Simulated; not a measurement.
# AlP, a composed functional: a self-consistent calculation at fixed positions

Program: an electronic-structure code (development build), plane waves with its own PAW datasets. The system is an isolated atom, molecule or cluster in a periodic box.

## Input

Lengths are in Å, energies in eV and positions fractional. Keys for the starting density, mixing and convergence are left out.

```yaml
crystal:
  lattice:
    - [8.748043, 0.0, 0.0]
    - [0.0, 11.977388, 0.0]
    - [0.0, 0.0, 12.616978]
  atoms:
    - { symbol: Al, position: [0.547213, 0.923707, 0.995141] }
    - { symbol: P, position: [0.493786, 0.815436, 0.153536] }
kpoints:
  mp_grid: { grid: [1, 1, 1], shift: [0.0, 0.0, 0.0] }
magnetization:
  spin_polarized: false
scf:
  occupations: { method: fermi_dirac }
  lower_state_search: "off"
hamiltonian:
  pseudopotentials: { kind: paw }
  xc:
    exchange: { pbe: { weight: 1.0, kappa: 1.024, mu: 0.1842 } }
    correlation: pbe
basis:
  ecutwfc: 420
```

## Result

- Free energy: -1278.5361 eV per cell, -639.2681 eV per atom (its zero depends on the PAW datasets)
- Energy extrapolated to zero smearing: -1278.3456 eV per cell
- Valence electrons: 8
- k-points at the start of the run: 1
- Spin: not polarised

Electrons near each atom are the smooth valence density's integral over a sphere (radii in Å: Al 1.40, P 1.39). The spheres may overlap, only waves up to 11 Å⁻¹ are summed, and the values aren't ionic charges.

| Atom | Electrons |
|---|---|
| Al 1 | 1.66 |
| P 2 | 3.97 |

Long-wave Fourier components of the smooth valence density, as its integral over the cell times exp(-iG·r), in electrons:

| h k l | d, Å | Re | Im |
|---|---|---|---|
| 0 0 1 | 12.617 | 5.31 | -3.93 |
| 0 1 0 | 11.977 | 4.16 | 5.59 |
| 1 0 0 | 8.748 | -6.73 | 0.50 |
| 0 1 1 | 8.687 | 6.43 | 2.00 |
| 0 1 -1 | 8.687 | -0.37 | 4.87 |
| 1 0 1 | 7.189 | -4.58 | 3.93 |
| 1 0 -1 | 7.189 | -4.26 | -2.93 |
| 1 1 0 | 7.064 | -3.57 | -4.30 |
| 1 -1 0 | 7.064 | -3.32 | 5.24 |
| 0 0 2 | 6.309 | 0.46 | -3.69 |
| 1 1 1 | 6.164 | -5.69 | -1.32 |
| 1 1 -1 | 6.164 | 0.41 | -3.62 |
| 1 -1 1 | 6.164 | 0.57 | 4.72 |
| 1 -1 -1 | 6.164 | -5.20 | 1.98 |

This state isn't known to be the ground state.
